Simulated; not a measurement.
# O8H4P2Cs2, r2SCAN: a self-consistent calculation at fixed positions

Program: an electronic-structure code (development build), plane waves with its own PAW datasets. The cell matches entry 1530363 of the Crystallography Open Database, at 0.985 times its volume per atom.

## Input

Lengths are in Å, energies in eV and positions fractional. Keys for the starting density, mixing and convergence are left out.

```yaml
crystal:
  lattice:
    - [7.872807, 0.0, 0.0]
    - [0.0, 6.351381, 0.0]
    - [-1.478818, 0.0, 4.625373]
  atoms:
    - { symbol: O, position: [0.3222, 0.75, 0.8447] }
    - { symbol: O, position: [0.6778, 0.25, 0.1553] }
    - { symbol: H, position: [0.348, 0.75, 0.195] }
    - { symbol: H, position: [0.652, 0.25, 0.805] }
    - { symbol: P, position: [0.237, 0.75, 0.5293] }
    - { symbol: P, position: [0.763, 0.25, 0.4707] }
    - { symbol: O, position: [0.3898, 0.75, 0.3874] }
    - { symbol: O, position: [0.6102, 0.25, 0.6126] }
    - { symbol: H, position: [0.0, 0.5, 0.5] }
    - { symbol: H, position: [0.0, 0.0, 0.5] }
    - { symbol: O, position: [0.1266, 0.554, 0.4178] }
    - { symbol: O, position: [0.8734, 0.054, 0.5822] }
    - { symbol: O, position: [0.8734, 0.446, 0.5822] }
    - { symbol: O, position: [0.1266, 0.946, 0.4178] }
    - { symbol: Cs, position: [0.26569, 0.25, 0.0354] }
    - { symbol: Cs, position: [0.73431, 0.75, 0.9646] }
kpoints:
  mp_grid: { grid: [3, 3, 4], shift: [0.0, 0.0, 0.5] }
magnetization:
  spin_polarized: false
scf:
  occupations: { method: fermi_dirac }
  lower_state_search: "off"
hamiltonian:
  pseudopotentials: { kind: paw }
  xc: r2scan
basis:
  ecutwfc: 500
```

## Result

- Free energy: -17512.3621 eV per cell, -1094.5226 eV per atom (its zero depends on the PAW datasets)
- Energy extrapolated to zero smearing: -17512.3621 eV per cell
- Valence electrons: 80
- k-points at the start of the run: 12
- Spin: not polarised

Electrons near each atom are the smooth valence density's integral over a sphere (radii in Å: O 0.95, H 0.66, P 1.39, Cs 1.40). The spheres may overlap, only waves up to 11 Å⁻¹ are summed, and the values aren't ionic charges.

| Atom | Electrons |
|---|---|
| O 1 | 5.98 |
| O 2 | 5.98 |
| H 3 | 1.29 |
| H 4 | 1.29 |
| P 5 | 10.25 |
| P 6 | 10.25 |
| O 7 | 6.16 |
| O 8 | 6.16 |
| H 9 | 0.76 |
| H 10 | 0.76 |
| O 11 | 6.00 |
| O 12 | 6.00 |
| O 13 | 6.00 |
| O 14 | 6.00 |
| Cs 15 | 6.69 |
| Cs 16 | 6.69 |

Long-wave Fourier components of the smooth valence density, as its integral over the cell times exp(-iG·r), in electrons:

| h k l | d, Å | Re | Im |
|---|---|---|---|
| 1 0 0 | 7.499 | 2.15 | 0.00 |
| 1 1 0 | 4.847 | 18.0 | 0.00 |
| 1 -1 0 | 4.847 | -18.0 | 0.00 |
| 0 0 1 | 4.625 | -16.9 | 0.00 |
| 1 0 -1 | 4.614 | -6.30 | 0.00 |
| 2 0 0 | 3.749 | -16.9 | 0.00 |
| 0 1 1 | 3.739 | -0.17 | 0.00 |
| 0 1 -1 | 3.739 | 0.17 | 0.00 |
| 1 1 -1 | 3.733 | -16.8 | 0.00 |
| 1 -1 -1 | 3.733 | 16.8 | 0.00 |
| 1 0 1 | 3.490 | -16.5 | 0.00 |
| 2 0 -1 | 3.476 | -0.75 | 0.00 |
| 2 1 0 | 3.229 | -9.62 | 0.00 |
| 2 -1 0 | 3.229 | 9.62 | 0.00 |

This state isn't known to be the ground state.
